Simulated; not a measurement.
# Sb4Nd3Pt7, a composed functional: a self-consistent calculation at fixed positions

Program: an electronic-structure code (development build), plane waves with its own PAW datasets. The cell is disordered. It was generated, and needn't be a real material.

## Input

Lengths are in Å, energies in eV and positions fractional. Keys for the starting density, mixing and convergence are left out.

```yaml
crystal:
  lattice:
    - [6.964445, 0.125717, -0.919016]
    - [-1.060217, 6.520546, -0.457429]
    - [-1.573528, -1.248686, 6.845553]
  atoms:
    - { symbol: Sb, position: [0.683979, 0.277553, 0.953614] }
    - { symbol: Sb, position: [0.176801, 0.718803, 0.832223] }
    - { symbol: Nd, position: [0.055081, 0.931578, 0.28443] }
    - { symbol: Nd, position: [0.940966, 0.470098, 0.397311] }
    - { symbol: Nd, position: [0.678747, 0.769942, 0.603845] }
    - { symbol: Pt, position: [0.205852, 0.320014, 0.742663] }
    - { symbol: Pt, position: [0.45627, 0.862474, 0.205665] }
    - { symbol: Pt, position: [0.36681, 0.986124, 0.704872] }
    - { symbol: Pt, position: [0.053877, 0.49858, 0.041935] }
    - { symbol: Pt, position: [0.486371, 0.446877, 0.186128] }
    - { symbol: Pt, position: [0.061692, 0.072834, 0.918734] }
    - { symbol: Pt, position: [0.740779, 0.223789, 0.607944] }
    - { symbol: Sb, position: [0.542348, 0.62082, 0.910904] }
    - { symbol: Sb, position: [0.357407, 0.363428, 0.465989] }
kpoints:
  mp_grid: { grid: [3, 3, 3], shift: [0.0, 0.0, 0.0] }
magnetization:
  spin_polarized: false
scf:
  occupations: { method: fermi_dirac }
  lower_state_search: "off"
hamiltonian:
  pseudopotentials: { kind: paw }
  xc: { exchange: { b88: 0.88, slater: 0.12 }, correlation: lyp }
basis:
  ecutwfc: 420
```

## Result

- Free energy: -135343.3556 eV per cell, -9667.3825 eV per atom (its zero depends on the PAW datasets)
- Energy extrapolated to zero smearing: -135342.5199 eV per cell
- Valence electrons: 228
- k-points at the start of the run: 14
- Spin: not polarised

Electrons near each atom are the smooth valence density's integral over a sphere (radii in Å: Sb 1.40, Nd 1.40, Pt 1.40). The spheres may overlap, only waves up to 11 Å⁻¹ are summed, and the values aren't ionic charges.

| Atom | Electrons |
|---|---|
| Sb 1 | 13.50 |
| Sb 2 | 13.64 |
| Nd 3 | 11.58 |
| Nd 4 | 11.78 |
| Nd 5 | 11.68 |
| Pt 6 | 17.35 |
| Pt 7 | 16.99 |
| Pt 8 | 17.16 |
| Pt 9 | 17.14 |
| Pt 10 | 17.18 |
| Pt 11 | 17.07 |
| Pt 12 | 16.96 |
| Sb 13 | 13.56 |
| Sb 14 | 13.40 |

Long-wave Fourier components of the smooth valence density, as its integral over the cell times exp(-iG·r), in electrons:

| h k l | d, Å | Re | Im |
|---|---|---|---|
| 0 0 1 | 6.445 | 18.7 | 23.0 |
| 1 0 0 | 6.426 | -12.4 | -24.2 |
| 0 1 0 | 6.324 | -16.7 | -16.0 |
| 1 0 -1 | 5.805 | 0.84 | -17.4 |
| 0 1 -1 | 5.276 | -23.9 | -5.85 |
| 1 -1 0 | 5.106 | -4.87 | 4.81 |
| 1 1 -1 | 4.369 | 18.3 | -5.58 |
| 1 -1 -1 | 4.190 | 2.23 | 6.99 |
| 1 1 0 | 4.080 | 10.3 | -14.5 |
| 0 1 1 | 4.009 | 4.98 | 23.7 |
| 1 0 1 | 3.866 | 15.0 | -4.00 |
| 1 -1 1 | 3.838 | -6.54 | -1.86 |
| 1 0 -2 | 3.465 | 3.15 | 3.63 |
| 2 0 -1 | 3.456 | 11.4 | 15.6 |

This state isn't known to be the ground state.
